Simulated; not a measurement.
# Sb2S4, r2SCAN: a self-consistent calculation at fixed positions

Program: an electronic-structure code (development build), plane waves with its own PAW datasets. The cell is a known structure type with other elements put in, then strained and with its atoms displaced. It was generated, and needn't be a real material.

## Input

Lengths are in Å, energies in eV and positions fractional. Keys for the starting density, mixing and convergence are left out.

```yaml
crystal:
  lattice:
    - [-0.018355, 5.635442, -0.001901]
    - [5.584764, -0.018355, -0.001179]
    - [2.784268, 2.810258, -5.068781]
  atoms:
    - { symbol: Sb, position: [0.481579, 0.547468, 0.991354] }
    - { symbol: S, position: [0.376876, 0.880733, 0.769609] }
    - { symbol: S, position: [0.066608, 0.14557, 0.283181] }
    - { symbol: S, position: [0.849347, 0.360145, 0.774074] }
    - { symbol: S, position: [0.571637, 0.571381, 0.289372] }
    - { symbol: Sb, position: [0.26819, 0.801712, 0.509788] }
kpoints:
  mp_grid: { grid: [4, 4, 4], shift: [0.0, 0.5, 0.0] }
magnetization:
  spin_polarized: false
scf:
  occupations: { method: fermi_dirac }
  lower_state_search: "off"
hamiltonian:
  pseudopotentials: { kind: paw }
  xc: r2scan
basis:
  ecutwfc: 500
```

## Result

- Free energy: -16618.6103 eV per cell, -2769.7684 eV per atom (its zero depends on the PAW datasets)
- Energy extrapolated to zero smearing: -16618.5810 eV per cell
- Valence electrons: 54
- k-points at the start of the run: 32
- Spin: not polarised

Electrons near each atom are the smooth valence density's integral over a sphere (radii in Å: Sb 1.40, S 1.32). The spheres may overlap, only waves up to 11 Å⁻¹ are summed, and the values aren't ionic charges.

| Atom | Electrons |
|---|---|
| Sb 1 | 13.51 |
| S 2 | 5.80 |
| S 3 | 5.25 |
| S 4 | 5.17 |
| S 5 | 5.46 |
| Sb 6 | 13.24 |

Long-wave Fourier components of the smooth valence density, as its integral over the cell times exp(-iG·r), in electrons:

| h k l | d, Å | Re | Im |
|---|---|---|---|
| 0 0 1 | 5.067 | -0.79 | 1.37 |
| 1 0 1 | 4.927 | -9.78 | 8.98 |
| 1 0 0 | 4.924 | -13.4 | -12.4 |
| 0 1 1 | 4.892 | -16.5 | -6.31 |
| 0 1 0 | 4.890 | -8.35 | 12.5 |
| 1 -1 0 | 3.980 | -1.20 | 3.47 |
| 1 1 1 | 3.954 | 1.39 | 1.81 |
| 1 -1 1 | 3.130 | 16.7 | -5.75 |
| 1 -1 -1 | 3.130 | 13.8 | 16.2 |
| 1 1 2 | 3.118 | 17.7 | 5.48 |
| 1 1 0 | 3.116 | 20.1 | -16.0 |
| 1 0 2 | 2.898 | -10.0 | -10.6 |
| 1 0 -1 | 2.897 | -7.73 | 8.53 |
| 0 1 2 | 2.891 | -3.80 | 9.63 |

This state isn't known to be the ground state.
